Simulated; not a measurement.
# Ba2Mg7AlGe6, PBE: a self-consistent calculation at fixed positions

Program: an electronic-structure code (development build), plane waves with its own PAW datasets. The cell is a crystal's, with a point defect. It was generated, and needn't be a real material.

## Input

Lengths are in Å, energies in eV and positions fractional. Keys for the starting density, mixing and convergence are left out.

```yaml
crystal:
  lattice:
    - [9.322441, -0.173396, -0.156012]
    - [-0.086698, 4.574522, 0.048836]
    - [-0.147241, 0.092182, 8.626175]
  atoms:
    - { symbol: Ba, position: [0.001489, 0.990854, 0.993536] }
    - { symbol: Ba, position: [0.498082, 0.000844, 0.000743] }
    - { symbol: Mg, position: [0.999266, 0.501488, 0.31571] }
    - { symbol: Mg, position: [0.502731, 0.496572, 0.313648] }
    - { symbol: Mg, position: [0.247364, 0.009156, 0.315991] }
    - { symbol: Mg, position: [0.746765, 0.005466, 0.318524] }
    - { symbol: Al, position: [0.002746, 0.498352, 0.682773] }
    - { symbol: Mg, position: [0.504172, 0.497992, 0.68492] }
    - { symbol: Mg, position: [0.255178, 0.000721, 0.683095] }
    - { symbol: Mg, position: [0.750411, 0.014367, 0.68592] }
    - { symbol: Ge, position: [0.000635, 0.000696, 0.499746] }
    - { symbol: Ge, position: [0.496569, 0.992642, 0.493343] }
    - { symbol: Ge, position: [0.246358, 0.498306, 0.144228] }
    - { symbol: Ge, position: [0.745667, 0.504448, 0.151752] }
    - { symbol: Ge, position: [0.250885, 0.500123, 0.850635] }
    - { symbol: Ge, position: [0.752768, 0.51131, 0.844786] }
kpoints:
  mp_grid: { grid: [2, 4, 2], shift: [0.0, 0.0, 0.5] }
magnetization:
  spin_polarized: false
scf:
  occupations: { method: fermi_dirac }
  lower_state_search: "off"
hamiltonian:
  pseudopotentials: { kind: paw }
  xc: pbe
basis:
  ecutwfc: 420
```

## Result

- Free energy: -51678.6075 eV per cell, -3229.9130 eV per atom (its zero depends on the PAW datasets)
- Energy extrapolated to zero smearing: -51678.5423 eV per cell
- Valence electrons: 177
- k-points at the start of the run: 8
- Spin: not polarised

Electrons near each atom are the smooth valence density's integral over a sphere (radii in Å: Ba 1.40, Mg 1.40, Al 1.40, Ge 1.40). The spheres may overlap, only waves up to 11 Å⁻¹ are summed, and the values aren't ionic charges.

| Atom | Electrons |
|---|---|
| Ba 1 | 7.39 |
| Ba 2 | 7.39 |
| Mg 3 | 8.96 |
| Mg 4 | 8.99 |
| Mg 5 | 8.97 |
| Mg 6 | 8.98 |
| Al 7 | 1.90 |
| Mg 8 | 8.97 |
| Mg 9 | 8.96 |
| Mg 10 | 8.98 |
| Ge 11 | 12.99 |
| Ge 12 | 13.03 |
| Ge 13 | 13.03 |
| Ge 14 | 13.02 |
| Ge 15 | 13.03 |
| Ge 16 | 13.02 |

Long-wave Fourier components of the smooth valence density, as its integral over the cell times exp(-iG·r), in electrons:

| h k l | d, Å | Re | Im |
|---|---|---|---|
| 1 0 0 | 9.314 | -7.18 | -0.11 |
| 0 0 1 | 8.621 | -5.69 | -6.20 |
| 1 0 -1 | 6.434 | 2.85 | 4.62 |
| 1 0 1 | 6.224 | 2.75 | -6.32 |
| 2 0 0 | 4.657 | -18.3 | -0.92 |
| 0 1 0 | 4.571 | -4.72 | 0.08 |
| 0 0 2 | 4.311 | -19.7 | 6.10 |
| 1 -1 0 | 4.165 | 7.14 | -0.87 |
| 2 0 -1 | 4.155 | -33.5 | 6.51 |
| 0 1 1 | 4.073 | -41.8 | 6.76 |
| 1 1 0 | 4.045 | 5.71 | -0.67 |
| 2 0 1 | 4.042 | -37.5 | -7.47 |
| 0 1 -1 | 4.005 | -40.7 | -4.68 |
| 1 0 -2 | 3.962 | 5.35 | -7.40 |

This state isn't known to be the ground state.
